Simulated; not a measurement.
# F6CdPtB2Os3Lu, PBE +U: a self-consistent calculation at fixed positions

Program: an electronic-structure code (development build), plane waves with its own PAW datasets. The cell is a stack of two films. It was generated, and needn't be a real material.

## Input

Lengths are in Å, energies in eV and positions fractional. Keys for the starting density, mixing and convergence are left out.

```yaml
crystal:
  lattice:
    - [5.424724, -0.047957, 0.0531]
    - [-2.483739, 4.662515, -0.100149]
    - [0.076782, -0.132248, 8.141001]
  atoms:
    - { symbol: F, position: [0.073236, 0.458726, 0.188667], spin: 0.0 }
    - { symbol: F, position: [0.147239, 0.011839, 0.372167], spin: 0.0 }
    - { symbol: F, position: [0.998406, 0.98082, 0.042802], spin: 0.0 }
    - { symbol: F, position: [0.471504, 0.04384, 0.112051], spin: 0.0 }
    - { symbol: F, position: [0.620699, 0.09269, 0.496843], spin: 0.0 }
    - { symbol: F, position: [0.522372, 0.514516, 0.307488], spin: 0.0 }
    - { symbol: Cd, position: [0.860677, 0.544534, 0.446281], spin: 0.0 }
    - { symbol: Pt, position: [0.244181, 0.273008, 0.163316], spin: 0.0 }
    - { symbol: B, position: [0.469599, 0.954626, 0.656761], spin: 0.0 }
    - { symbol: B, position: [0.778029, 0.628347, 0.644111], spin: 0.0 }
    - { symbol: Os, position: [0.62597, 0.258775, 0.829993], spin: 2.0 }
    - { symbol: Os, position: [0.639967, 0.766638, 0.84051], spin: 2.0 }
    - { symbol: Os, position: [0.113822, 0.762595, 0.825465], spin: 2.0 }
    - { symbol: Lu, position: [0.155729, 0.276817, 0.660706], spin: 0.0 }
kpoints:
  mp_grid: { grid: [4, 4, 3], shift: [0.5, 0.5, 0.5] }
magnetization:
  spin_polarized: true
scf:
  occupations: { method: fermi_dirac }
  lower_state_search: "off"
hamiltonian:
  pseudopotentials: { kind: paw }
  xc: pbe
  hubbard:
    projectors: all-electron-ortho-atomic
    sites: [{ species: Os, l: d, u_eff: 2.29 }]
basis:
  ecutwfc: 420
```

## Result

- Free energy: -74805.0437 eV per cell, -5343.2174 eV per atom (its zero depends on the PAW datasets)
- Energy extrapolated to zero smearing: -74804.9546 eV per cell
- Valence electrons: 159
- k-points at the start of the run: 24
- Spin: collinear
- Total spin moment of the cell: about 3.0 μB

Electrons near each atom are the smooth valence density's integral over a sphere (radii in Å: F 0.96, Cd 1.40, Pt 1.40, B 1.15, Os 1.40, Lu 1.40). The spheres may overlap, only waves up to 11 Å⁻¹ are summed, and the values aren't ionic charges. The spin moments are the program's own, from other spheres that don't overlap.

| Atom | Electrons | Spin moment, μB |
|---|---|---|
| F 1 | 6.99 | 0.00 |
| F 2 | 6.68 | 0.02 |
| F 3 | 6.87 | 0.04 |
| F 4 | 6.64 | 0.04 |
| F 5 | 6.76 | 0.00 |
| F 6 | 6.82 | 0.01 |
| Cd 7 | 19.19 | 0.00 |
| Pt 8 | 18.58 | 0.05 |
| B 9 | 3.42 | -0.02 |
| B 10 | 3.62 | -0.02 |
| Os 11 | 15.07 | 0.63 |
| Os 12 | 15.05 | 0.58 |
| Os 13 | 14.98 | 0.64 |
| Lu 14 | 22.78 | -0.03 |

Long-wave Fourier components of the smooth valence density, as its integral over the cell times exp(-iG·r), in electrons:

| h k l | d, Å | Re | Im |
|---|---|---|---|
| 0 0 1 | 8.137 | -2.49 | 18.3 |
| 1 0 0 | 4.765 | 12.3 | -10.4 |
| 0 1 0 | 4.639 | -7.78 | -21.2 |
| 1 -1 0 | 4.598 | 14.5 | -13.5 |
| 1 0 1 | 4.115 | -19.6 | -9.14 |
| 1 0 -1 | 4.109 | -2.49 | -7.51 |
| 0 1 -1 | 4.087 | 23.3 | -0.31 |
| 0 0 2 | 4.068 | -19.0 | 3.01 |
| 1 -1 1 | 4.062 | -2.21 | -0.19 |
| 0 1 1 | 3.975 | 9.64 | 12.7 |
| 1 -1 -1 | 3.947 | 9.79 | 11.6 |
| 0 1 -2 | 3.109 | 44.6 | 14.0 |
| 1 -1 2 | 3.099 | 16.0 | -28.4 |
| 1 0 2 | 3.096 | -28.9 | 12.0 |

This state isn't known to be the ground state.
